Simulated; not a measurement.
# Ge2Ti2Y2Si, a composed functional: a self-consistent calculation at fixed positions

Program: an electronic-structure code (development build), plane waves with its own PAW datasets. The cell is a crystal's, with a point defect. It was generated, and needn't be a real material.

## Input

Lengths are in Å, energies in eV and positions fractional. Keys for the starting density, mixing and convergence are left out.

```yaml
crystal:
  lattice:
    - [-0.015675, 4.158481, -0.110224]
    - [4.314393, -0.015675, -0.037658]
    - [2.220314, 2.279083, -8.143986]
  atoms:
    - { symbol: Ge, position: [0.157432, 0.145379, 0.742022] }
    - { symbol: Ge, position: [0.819838, 0.865473, 0.267053] }
    - { symbol: Ti, position: [0.471976, 0.007804, 0.022855] }
    - { symbol: Ti, position: [0.034796, 0.515171, 0.003092] }
    - { symbol: "Y", position: [0.366097, 0.317844, 0.327284] }
    - { symbol: "Y", position: [0.63619, 0.669844, 0.697114] }
    - { symbol: Si, position: [0.201543, 0.688796, 0.492044] }
kpoints:
  mp_grid: { grid: [3, 3, 1], shift: [0, 0, 0] }
magnetization:
  spin_polarized: false
scf:
  occupations: { method: fermi_dirac }
hamiltonian:
  pseudopotentials: { kind: paw }
  xc:
    exchange: pbe
    correlation: pbe
    exx: { coeff: 0.418, omega: 0.118 }
basis:
  ecutwfc: 420
```

## Result

The hybrid ran on the mesh above. Its free energy and density were then corrected to a 5×4×3 mesh, by adding the change that a PBE run showed between the two meshes.

- Free energy: -21932.8877 eV per cell, -3133.2697 eV per atom (its zero depends on the PAW datasets)
- Valence electrons: 78
- k-points at the start of the run: 5
- Spin: not polarised

Electrons near each atom are the smooth valence density's integral over a sphere (radii in Å: Ge 1.40, Ti 1.40, Y 1.40, Si 1.40). The spheres may overlap, only waves up to 11 Å⁻¹ are summed, and the values aren't ionic charges.

| Atom | Electrons |
|---|---|
| Ge 1 | 12.95 |
| Ge 2 | 13.03 |
| Ti 3 | 10.59 |
| Ti 4 | 10.60 |
| Y 5 | 9.10 |
| Y 6 | 8.99 |
| Si 7 | 3.64 |

Long-wave Fourier components of the smooth valence density, as its integral over the cell times exp(-iG·r), in electrons:

| h k l | d, Å | Re | Im |
|---|---|---|---|
| 0 0 1 | 8.061 | 8.85 | -1.30 |
| 0 1 1 | 4.186 | 7.71 | -3.20 |
| 0 1 0 | 4.149 | 7.11 | 1.60 |
| 1 0 1 | 4.075 | 11.7 | 0.80 |
| 0 0 2 | 4.030 | -12.2 | 0.10 |
| 1 0 0 | 3.973 | 2.13 | -4.57 |
| 0 1 2 | 3.394 | -5.22 | -0.16 |
| 1 0 2 | 3.373 | -0.64 | -4.66 |
| 0 1 -1 | 3.335 | -4.75 | 1.38 |
| 1 0 -1 | 3.207 | -7.84 | -3.73 |
| 1 -1 0 | 3.004 | 14.0 | 0.88 |
| 1 1 1 | 2.980 | 14.3 | 1.36 |
| 1 1 2 | 2.842 | -12.5 | 4.47 |
| 1 -1 1 | 2.839 | -16.6 | 1.36 |

This state isn't known to be the ground state.
